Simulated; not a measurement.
# Rb3Lu, r2SCAN: a self-consistent calculation at fixed positions

Program: an electronic-structure code (development build), plane waves with its own PAW datasets. The cell is a known structure type with other elements put in, at an estimated volume. It was generated, and needn't be a real material.

## Input

Lengths are in Å, energies in eV and positions fractional. Keys for the starting density, mixing and convergence are left out.

```yaml
crystal:
  lattice:
    - [5.217581, 0.0, 0.0]
    - [0.0, 5.217581, 0.0]
    - [0.0, 0.0, 5.217581]
  atoms:
    - { symbol: Rb, position: [0.0, 0.5, 0.5] }
    - { symbol: Rb, position: [0.5, 0.0, 0.5] }
    - { symbol: Rb, position: [0.5, 0.5, 0.0] }
    - { symbol: Lu, position: [0.0, 0.0, 0.0] }
kpoints:
  mp_grid: { grid: [4, 4, 4], shift: [0.5, 0.5, 0.5] }
magnetization:
  spin_polarized: false
scf:
  occupations: { method: fermi_dirac }
  lower_state_search: "off"
hamiltonian:
  pseudopotentials: { kind: paw }
  xc: r2scan
basis:
  ecutwfc: 500
```

## Result

- Free energy: -24572.7247 eV per cell, -6143.1812 eV per atom (its zero depends on the PAW datasets)
- Energy extrapolated to zero smearing: -24572.6494 eV per cell
- Valence electrons: 52
- k-points at the start of the run: 4
- Spin: not polarised

Electrons near each atom are the smooth valence density's integral over a sphere (radii in Å: Rb 1.40, Lu 1.40). The spheres may overlap, only waves up to 11 Å⁻¹ are summed, and the values aren't ionic charges.

| Atom | Electrons |
|---|---|
| Rb 1 | 7.55 |
| Rb 2 | 7.55 |
| Rb 3 | 7.55 |
| Lu 4 | 22.78 |

Long-wave Fourier components of the smooth valence density, as its integral over the cell times exp(-iG·r), in electrons:

| h k l | d, Å | Re | Im |
|---|---|---|---|
| 0 0 1 | 5.218 | 15.0 | 0.00 |
| 0 1 0 | 5.218 | 15.0 | 0.00 |
| 1 0 0 | 5.218 | 15.0 | 0.00 |
| 0 1 1 | 3.689 | 13.7 | 0.00 |
| 0 1 -1 | 3.689 | 13.7 | 0.00 |
| 1 0 1 | 3.689 | 13.7 | 0.00 |
| 1 0 -1 | 3.689 | 13.7 | 0.00 |
| 1 1 0 | 3.689 | 13.7 | 0.00 |
| 1 -1 0 | 3.689 | 13.7 | 0.00 |
| 1 1 1 | 3.012 | 29.4 | 0.00 |
| 1 1 -1 | 3.012 | 29.4 | 0.00 |
| 1 -1 1 | 3.012 | 29.4 | 0.00 |
| 1 -1 -1 | 3.012 | 29.4 | 0.00 |
| 0 0 2 | 2.609 | 26.1 | 0.00 |

This state isn't known to be the ground state.
